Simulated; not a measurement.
# Tl4, PBE: a self-consistent calculation at fixed positions

Program: an electronic-structure code (development build), plane waves with its own PAW datasets. The cell is a known structure type with other elements put in, then strained and with its atoms displaced. It was generated, and needn't be a real material.

## Input

Lengths are in Å, energies in eV and positions fractional. Keys for the starting density, mixing and convergence are left out.

```yaml
crystal:
  lattice:
    - [4.538488, 0.024788, -0.069908]
    - [0.024788, 4.657597, 0.033699]
    - [-0.069908, 0.033699, 4.687322]
  atoms:
    - { symbol: Tl, position: [0.968425, 0.496635, 0.497485] }
    - { symbol: Tl, position: [0.452488, 0.969185, 0.502894] }
    - { symbol: Tl, position: [0.50034, 0.475576, 0.049624] }
    - { symbol: Tl, position: [0.999876, 0.071988, 0.062672] }
kpoints:
  mp_grid: { grid: [4, 4, 4], shift: [0.5, 0.5, 0.5] }
magnetization:
  spin_polarized: false
scf:
  occupations: { method: fermi_dirac }
  lower_state_search: "off"
hamiltonian:
  pseudopotentials: { kind: paw }
  xc: pbe
basis:
  ecutwfc: 420
```

## Result

- Free energy: -45774.9854 eV per cell, -11443.7464 eV per atom (its zero depends on the PAW datasets)
- Energy extrapolated to zero smearing: -45774.9508 eV per cell
- Valence electrons: 52
- k-points at the start of the run: 32
- Spin: not polarised

Electrons near each atom are the smooth valence density's integral over a sphere (radii in Å: Tl 1.40). The spheres may overlap, only waves up to 11 Å⁻¹ are summed, and the values aren't ionic charges.

| Atom | Electrons |
|---|---|
| Tl 1 | 11.38 |
| Tl 2 | 11.35 |
| Tl 3 | 11.38 |
| Tl 4 | 11.41 |

Long-wave Fourier components of the smooth valence density, as its integral over the cell times exp(-iG·r), in electrons:

| h k l | d, Å | Re | Im |
|---|---|---|---|
| 0 0 1 | 4.685 | -1.20 | -6.68 |
| 0 1 0 | 4.657 | -1.04 | -4.05 |
| 1 0 0 | 4.537 | 0.24 | -0.90 |
| 0 1 1 | 3.328 | -2.38 | -5.56 |
| 1 0 -1 | 3.310 | -0.48 | 1.59 |
| 0 1 -1 | 3.279 | 0.96 | -5.37 |
| 1 1 0 | 3.268 | 0.23 | -7.35 |
| 1 -1 0 | 3.232 | -0.68 | 0.02 |
| 1 0 1 | 3.211 | -0.33 | -0.07 |
| 1 -1 -1 | 2.701 | 22.1 | 7.24 |
| 1 1 -1 | 2.695 | 22.8 | 6.57 |
| 1 1 1 | 2.666 | 21.0 | -1.30 |
| 1 -1 1 | 2.622 | 22.7 | -0.66 |
| 0 0 2 | 2.343 | 17.5 | -6.45 |

This state isn't known to be the ground state.
